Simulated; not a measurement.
# La2Os4, PBEsol with spin-orbit coupling: a self-consistent calculation at fixed positions

Program: an electronic-structure code (development build), plane waves with its own PAW datasets. The cell matches entry 1537657 of the Crystallography Open Database, at 0.976 times its volume per atom.

## Input

Lengths are in Å, energies in eV and positions fractional. Keys for the starting density, mixing and convergence are left out.

```yaml
crystal:
  lattice:
    - [0.0, 3.839719, 3.839719]
    - [3.839719, 0.0, 3.839719]
    - [3.839719, 3.839719, 0.0]
  atoms:
    - { symbol: La, position: [0.0, 0.0, 0.0] }
    - { symbol: La, position: [0.25, 0.25, 0.25] }
    - { symbol: Os, position: [0.625, 0.625, 0.625] }
    - { symbol: Os, position: [0.125, 0.625, 0.625] }
    - { symbol: Os, position: [0.625, 0.625, 0.125] }
    - { symbol: Os, position: [0.625, 0.125, 0.625] }
kpoints:
  mp_grid: { grid: [4, 4, 4], shift: [0.0, 0.0, 0.0] }
magnetization:
  noncollinear: true
  spin_orbit: true
scf:
  occupations: { method: fermi_dirac }
hamiltonian:
  pseudopotentials: { kind: paw_fr }
  xc: pbesol
basis:
  ecutwfc: 420
```

## Result

- Free energy: -57452.2695 eV per cell, -9575.3783 eV per atom (its zero depends on the PAW datasets)
- Energy extrapolated to zero smearing: -57452.1584 eV per cell
- Valence electrons: 86
- k-points at the start of the run: 8
- Spin: spinor wavefunctions, with every site's spin moment under 0.01 μB

Electrons near each atom are the smooth valence density's integral over a sphere (radii in Å: La 1.40, Os 1.40). The spheres may overlap, only waves up to 11 Å⁻¹ are summed, and the values aren't ionic charges.

| Atom | Electrons |
|---|---|
| La 1 | 8.43 |
| La 2 | 8.43 |
| Os 3 | 14.93 |
| Os 4 | 14.93 |
| Os 5 | 14.93 |
| Os 6 | 14.93 |

Long-wave Fourier components of the smooth valence density, as its integral over the cell times exp(-iG·r), in electrons:

| h k l | d, Å | Re | Im |
|---|---|---|---|
| 0 0 1 | 4.434 | -10.5 | 10.5 |
| 0 1 0 | 4.434 | -10.5 | 10.5 |
| 1 0 0 | 4.434 | -10.5 | 10.5 |
| 1 1 1 | 4.434 | -10.5 | -10.5 |
| 0 1 -1 | 2.715 | 6.48 | 0.00 |
| 1 0 -1 | 2.715 | 6.48 | 0.00 |
| 1 1 2 | 2.715 | 6.48 | 0.00 |
| 1 2 1 | 2.715 | 6.48 | 0.00 |
| 1 -1 0 | 2.715 | 6.48 | 0.00 |
| 2 1 1 | 2.715 | 6.48 | 0.00 |
| 0 1 2 | 2.315 | 11.5 | 11.5 |
| 0 2 1 | 2.315 | 11.5 | 11.5 |
| 1 0 2 | 2.315 | 11.5 | 11.5 |
| 1 -1 1 | 2.315 | 11.5 | -11.5 |

This state isn't known to be the ground state.
